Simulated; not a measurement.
# NS2Te6Sb, PBE: a self-consistent calculation at fixed positions

Program: an electronic-structure code (development build), plane waves with its own PAW datasets. The cell is a known structure type with other elements put in, then strained and with its atoms displaced. It was generated, and needn't be a real material.

## Input

Lengths are in Å, energies in eV and positions fractional. Keys for the starting density, mixing and convergence are left out.

```yaml
crystal:
  lattice:
    - [-0.048334, -0.321082, 7.273981]
    - [4.98084, -4.360193, 3.786318]
    - [5.125479, 4.472473, -3.849891]
  atoms:
    - { symbol: "N", position: [0.998077, 0.500069, 0.499448] }
    - { symbol: S, position: [0.178153, 0.316471, 0.684904] }
    - { symbol: S, position: [0.832393, 0.67711, 0.332526] }
    - { symbol: Te, position: [0.286849, 0.70822, 0.2959] }
    - { symbol: Te, position: [0.701765, 0.295985, 0.710172] }
    - { symbol: Sb, position: [0.989218, 0.006739, 0.986648] }
    - { symbol: Te, position: [0.244149, 0.175086, 0.180962] }
    - { symbol: Te, position: [0.2377, 0.829549, 0.822061] }
    - { symbol: Te, position: [0.773924, 0.178341, 0.190837] }
    - { symbol: Te, position: [0.753012, 0.823277, 0.814275] }
kpoints:
  mp_grid: { grid: [4, 3, 3], shift: [0.0, 0.5, 0.0] }
magnetization:
  spin_polarized: false
scf:
  occupations: { method: fermi_dirac }
  lower_state_search: "off"
hamiltonian:
  pseudopotentials: { kind: paw }
  xc: pbe
basis:
  ecutwfc: 420
```

## Result

- Free energy: -50541.8797 eV per cell, -5054.1880 eV per atom (its zero depends on the PAW datasets)
- Energy extrapolated to zero smearing: -50541.7212 eV per cell
- Valence electrons: 128
- k-points at the start of the run: 19
- Spin: not polarised

Electrons near each atom are the smooth valence density's integral over a sphere (radii in Å: N 1.02, S 1.32, Te 1.40, Sb 1.40). The spheres may overlap, only waves up to 11 Å⁻¹ are summed, and the values aren't ionic charges.

| Atom | Electrons |
|---|---|
| N 1 | 5.39 |
| S 2 | 5.65 |
| S 3 | 5.99 |
| Te 4 | 14.04 |
| Te 5 | 14.17 |
| Sb 6 | 13.97 |
| Te 7 | 14.09 |
| Te 8 | 14.12 |
| Te 9 | 14.06 |
| Te 10 | 14.10 |

Long-wave Fourier components of the smooth valence density, as its integral over the cell times exp(-iG·r), in electrons:

| h k l | d, Å | Re | Im |
|---|---|---|---|
| 0 0 1 | 6.568 | 19.2 | 1.22 |
| 0 1 0 | 6.430 | 22.0 | -0.80 |
| 1 0 -1 | 5.925 | 27.6 | 0.80 |
| 1 1 0 | 5.861 | 27.4 | -0.89 |
| 1 1 -1 | 5.765 | 16.8 | -0.87 |
| 1 0 0 | 5.293 | 17.5 | 0.37 |
| 0 1 1 | 5.052 | 18.0 | 0.13 |
| 0 1 -1 | 4.243 | 37.3 | -1.70 |
| 1 0 -2 | 3.845 | 9.42 | -2.39 |
| 1 2 0 | 3.755 | 8.79 | -1.95 |
| 1 1 1 | 3.664 | 9.35 | -1.11 |
| 1 -1 -1 | 3.645 | 9.04 | -0.80 |
| 2 1 -1 | 3.627 | -1.08 | 2.95 |
| 1 1 -2 | 3.594 | -6.94 | -2.89 |

This state isn't known to be the ground state.
